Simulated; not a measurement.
# CsF5Bi, PBE: a self-consistent calculation at fixed positions

Program: an electronic-structure code (development build), plane waves with its own PAW datasets. The cell is a crystal's, with a point defect. It was generated, and needn't be a real material.

## Input

Lengths are in Å, energies in eV and positions fractional. Keys for the starting density, mixing and convergence are left out.

```yaml
crystal:
  lattice:
    - [3.819356, 2.261854, 2.745548]
    - [-4.124276, 2.484815, 2.99885]
    - [0.04063, -4.637746, 2.781783]
  atoms:
    - { symbol: Cs, position: [0.514679, 0.513018, 0.48103] }
    - { symbol: F, position: [0.726468, 0.812013, 0.117863] }
    - { symbol: F, position: [0.125077, 0.725205, 0.769347] }
    - { symbol: F, position: [0.745559, 0.115462, 0.719755] }
    - { symbol: F, position: [0.271188, 0.220229, 0.879333] }
    - { symbol: F, position: [0.886494, 0.302658, 0.211295] }
    - { symbol: Bi, position: [0.997059, 0.022562, 0.986629] }
kpoints:
  mp_grid: { grid: [4, 3, 4], shift: [0.0, 0.5, 0.0] }
magnetization:
  spin_polarized: false
scf:
  occupations: { method: fermi_dirac, width: 0.0205 }
  lower_state_search: "off"
hamiltonian:
  pseudopotentials: { kind: paw }
  xc: pbe
basis:
  ecutwfc: 420
```

## Result

- Free energy: -22110.2024 eV per cell, -3158.6003 eV per atom (its zero depends on the PAW datasets)
- Energy extrapolated to zero smearing: -22110.1960 eV per cell
- Valence electrons: 59
- k-points at the start of the run: 26
- Spin: not polarised

Electrons near each atom are the smooth valence density's integral over a sphere (radii in Å: Cs 1.40, F 0.96, Bi 1.40). The spheres may overlap, only waves up to 11 Å⁻¹ are summed, and the values aren't ionic charges.

| Atom | Electrons |
|---|---|
| Cs 1 | 6.69 |
| F 2 | 6.68 |
| F 3 | 6.65 |
| F 4 | 6.71 |
| F 5 | 6.72 |
| F 6 | 6.69 |
| Bi 7 | 13.21 |

Long-wave Fourier components of the smooth valence density, as its integral over the cell times exp(-iG·r), in electrons:

| h k l | d, Å | Re | Im |
|---|---|---|---|
| 0 1 0 | 5.622 | 10.8 | -5.63 |
| 0 0 1 | 5.347 | 16.2 | 6.97 |
| 1 0 0 | 5.181 | 13.0 | 6.99 |
| 0 1 -1 | 4.121 | 15.3 | -8.06 |
| 1 -1 0 | 3.962 | 10.8 | 6.71 |
| 1 0 -1 | 3.929 | 4.05 | -1.94 |
| 1 1 0 | 3.675 | 11.2 | 3.15 |
| 0 1 1 | 3.668 | 14.8 | 4.17 |
| 1 0 1 | 3.542 | 23.5 | 0.01 |
| 1 1 -1 | 3.264 | 9.71 | -6.18 |
| 1 -1 1 | 3.187 | 16.4 | -1.39 |
| 1 -1 -1 | 3.179 | 6.09 | 4.57 |
| 1 1 1 | 2.837 | -14.7 | 3.48 |
| 0 2 0 | 2.811 | -7.67 | -4.27 |

This state isn't known to be the ground state.
